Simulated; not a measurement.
# ISr2N, PBEsol +U: a self-consistent calculation at fixed positions

Program: an electronic-structure code (development build), plane waves with its own PAW datasets. The cell matches entry 1528373 of the Crystallography Open Database, at 1.029 times its volume per atom.

## Input

Lengths are in Å, energies in eV and positions fractional. Keys for the starting density, mixing and convergence are left out.

```yaml
crystal:
  lattice:
    - [2.024317, 3.506219, 0.0]
    - [-2.024317, 3.506219, 0.0]
    - [-2.024317, 1.168736, 7.778248]
  atoms:
    - { symbol: I, position: [0.0, 0.0, 0.0] }
    - { symbol: Sr, position: [0.2764, 0.4472, 0.8292] }
    - { symbol: Sr, position: [0.7236, 0.5528, 0.1708] }
    - { symbol: "N", position: [0.5, 0.0, 0.5] }
kpoints:
  mp_grid: { grid: [5, 5, 3], shift: [0.0, 0.5, 0.0] }
magnetization:
  spin_polarized: false
scf:
  occupations: { method: cold, width: 0.1757 }
  lower_state_search: "off"
hamiltonian:
  pseudopotentials: { kind: paw }
  xc: pbesol
  hubbard:
    projectors: all-electron-ortho-atomic
    sites: [{ species: I, l: p, u_eff: 7.39 }]
basis:
  ecutwfc: 420
```

## Result

- Free energy: -14788.1632 eV per cell, -3697.0408 eV per atom (its zero depends on the PAW datasets)
- Energy extrapolated to zero smearing: -14788.1581 eV per cell
- Valence electrons: 42
- k-points at the start of the run: 24
- Spin: not polarised

Electrons near each atom are the smooth valence density's integral over a sphere (radii in Å: I 1.40, Sr 1.40, N 1.02). The spheres may overlap, only waves up to 11 Å⁻¹ are summed, and the values aren't ionic charges.

| Atom | Electrons |
|---|---|
| I 1 | 15.78 |
| Sr 2 | 8.39 |
| Sr 3 | 8.39 |
| N 4 | 4.18 |

Eigenvalues of the Hubbard occupation matrices (for one spin):

- I 1 5p: 0.95 0.95 0.96

Long-wave Fourier components of the smooth valence density, as its integral over the cell times exp(-iG·r), in electrons:

| h k l | d, Å | Re | Im |
|---|---|---|---|
| 0 0 1 | 7.778 | 18.9 | 0.00 |
| 0 0 2 | 3.889 | 9.96 | 0.00 |
| 0 1 1 | 3.467 | 5.78 | 0.00 |
| 1 0 0 | 3.467 | 5.80 | 0.00 |
| 1 1 0 | 3.467 | 5.80 | 0.00 |
| 1 0 -1 | 3.358 | 4.83 | 0.00 |
| 1 1 1 | 3.358 | 4.83 | 0.00 |
| 0 1 0 | 3.358 | 4.84 | 0.00 |
| 0 1 2 | 3.005 | 20.7 | 0.00 |
| 1 1 -1 | 3.005 | 20.7 | 0.00 |
| 1 0 1 | 3.005 | 20.7 | 0.00 |
| 1 1 2 | 2.803 | 0.27 | 0.00 |
| 1 0 -2 | 2.803 | 0.27 | 0.00 |
| 0 1 -1 | 2.803 | 0.24 | 0.00 |

This state isn't known to be the ground state.
